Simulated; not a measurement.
# O2Na5SNi, PBE: a self-consistent calculation at fixed positions

Program: an electronic-structure code (development build), plane waves with its own PAW datasets. The cell is a slab in vacuum. It was generated, and needn't be a real material.

## Input

Lengths are in Å, energies in eV and positions fractional. Keys for the starting density, mixing and convergence are left out.

```yaml
crystal:
  lattice:
    - [4.75948, 0.0, 0.0]
    - [0.462151, -9.299678, 0.0]
    - [0.0, 0.0, 20.00062845]
  atoms:
    - { symbol: O, position: [0.051713, 0.974455, 0.5698609] }
    - { symbol: O, position: [0.030316, 0.308735, 0.47687811] }
    - { symbol: Na, position: [0.555911, 0.95343, 0.57463805] }
    - { symbol: Na, position: [0.034386, 0.821563, 0.47651901] }
    - { symbol: Na, position: [0.535328, 0.328089, 0.47677505] }
    - { symbol: Na, position: [0.036864, 0.46241, 0.57501335] }
    - { symbol: S, position: [0.536099, 0.634379, 0.53014308] }
    - { symbol: Na, position: [0.022704, 0.532458, 0.42498665] }
    - { symbol: Ni, position: [0.012232, 0.160813, 0.52686584] }
kpoints:
  mp_grid: { grid: [4, 2, 1], shift: [0.5, 0.0, 0.0] }
magnetization:
  spin_polarized: false
scf:
  occupations: { method: fermi_dirac }
  lower_state_search: "off"
hamiltonian:
  pseudopotentials: { kind: paw }
  xc: pbe
efield:
  axis: 3
  dipole_correction: true
  amplitude: -0.061
basis:
  ecutwfc: 420
```

## Result

- Free energy: -15310.1638 eV per cell, -1701.1293 eV per atom (its zero depends on the PAW datasets)
- Energy extrapolated to zero smearing: -15310.0180 eV per cell
- Valence electrons: 81
- k-points at the start of the run: 4
- Spin: not polarised

Electrons near each atom are the smooth valence density's integral over a sphere (radii in Å: O 0.95, Na 1.40, S 1.32, Ni 1.38). The spheres may overlap, only waves up to 11 Å⁻¹ are summed, and the values aren't ionic charges.

| Atom | Electrons |
|---|---|
| O 1 | 5.50 |
| O 2 | 5.65 |
| Na 3 | 8.25 |
| Na 4 | 8.23 |
| Na 5 | 8.30 |
| Na 6 | 8.22 |
| S 7 | 5.14 |
| Na 8 | 8.23 |
| Ni 9 | 18.08 |

Long-wave Fourier components of the smooth valence density, as its integral over the cell times exp(-iG·r), in electrons:

| h k l | d, Å | Re | Im |
|---|---|---|---|
| 0 0 1 | 20.001 | -76.2 | 7.33 |
| 0 0 2 | 10.000 | 63.2 | -12.9 |
| 0 1 0 | 9.300 | 0.56 | -12.7 |
| 0 1 1 | 8.433 | 0.12 | 20.3 |
| 0 1 -1 | 8.433 | -1.85 | 5.42 |
| 0 1 2 | 6.810 | -0.23 | -26.3 |
| 0 1 -2 | 6.810 | 3.58 | 0.22 |
| 0 0 3 | 6.667 | -45.1 | 15.5 |
| 0 1 3 | 5.418 | 0.03 | 29.6 |
| 0 1 -3 | 5.418 | -5.47 | -3.35 |
| 0 0 4 | 5.000 | 25.7 | -14.6 |
| 1 0 0 | 4.754 | 29.9 | -3.16 |
| 0 2 0 | 4.650 | 4.81 | 3.56 |
| 1 0 1 | 4.625 | -28.5 | 2.98 |

This state isn't known to be the ground state.
